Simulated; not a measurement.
# Mo2Ta2N2, PBE: a self-consistent calculation at fixed positions

Program: an electronic-structure code (development build), plane waves with its own PAW datasets. The cell matches entry 1525430 of the Crystallography Open Database, at 0.985 times its volume per atom.

## Input

Lengths are in Å, energies in eV and positions fractional. Keys for the starting density, mixing and convergence are left out.

```yaml
crystal:
  lattice:
    - [3.065825, 0.0, 0.0]
    - [0.0, 3.065825, 0.0]
    - [0.0, 0.0, 7.761583]
  atoms:
    - { symbol: Mo, position: [0.0, 0.5, 0.9], spin: 2, spin_axis: [-0.81441, 0.57314, -0.09079] }
    - { symbol: Mo, position: [0.5, 0.0, 0.1], spin: 2, spin_axis: [-0.90975, -0.35463, 0.21585] }
    - { symbol: Ta, position: [0.0, 0.5, 0.335] }
    - { symbol: Ta, position: [0.5, 0.0, 0.665] }
    - { symbol: "N", position: [0.0, 0.5, 0.617] }
    - { symbol: "N", position: [0.5, 0.0, 0.383] }
kpoints:
  mp_grid: { grid: [6, 6, 3], shift: [0.0, 0.0, 0.0] }
magnetization:
  noncollinear: true
  spin_orbit: false
scf:
  occupations: { method: cold, width: 0.0195 }
hamiltonian:
  pseudopotentials: { kind: paw }
  xc: pbe
basis:
  ecutwfc: 420
```

## Result

- Free energy: -30548.9737 eV per cell, -5091.4956 eV per atom (its zero depends on the PAW datasets)
- Energy extrapolated to zero smearing: -30548.9738 eV per cell
- Valence electrons: 64
- k-points at the start of the run: 20
- Spin: spinor wavefunctions, with every site's spin moment under 0.01 μB

Electrons near each atom are the smooth valence density's integral over a sphere (radii in Å: Mo 1.40, Ta 1.40, N 1.02). The spheres may overlap, only waves up to 11 Å⁻¹ are summed, and the values aren't ionic charges.

| Atom | Electrons |
|---|---|
| Mo 1 | 13.03 |
| Mo 2 | 13.03 |
| Ta 3 | 11.58 |
| Ta 4 | 11.58 |
| N 5 | 5.12 |
| N 6 | 5.12 |

Long-wave Fourier components of the smooth valence density, as its integral over the cell times exp(-iG·r), in electrons:

| h k l | d, Å | Re | Im |
|---|---|---|---|
| 0 0 1 | 7.762 | 1.88 | 0.00 |
| 0 0 2 | 3.881 | -1.35 | 0.00 |
| 0 1 1 | 2.851 | 0.00 | -2.27 |
| 0 1 -1 | 2.851 | 0.00 | 2.27 |
| 1 0 1 | 2.851 | 0.00 | 2.27 |
| 1 0 -1 | 2.851 | 0.00 | -2.27 |
| 0 0 3 | 2.587 | 10.0 | 0.00 |
| 0 1 2 | 2.406 | 0.00 | -14.1 |
| 0 1 -2 | 2.406 | 0.00 | 14.1 |
| 1 0 2 | 2.406 | 0.00 | 14.1 |
| 1 0 -2 | 2.406 | 0.00 | -14.1 |
| 1 1 0 | 2.168 | -22.8 | 0.00 |
| 1 -1 0 | 2.168 | -22.8 | 0.00 |
| 1 1 1 | 2.088 | -0.31 | 0.00 |

This state isn't known to be the ground state.
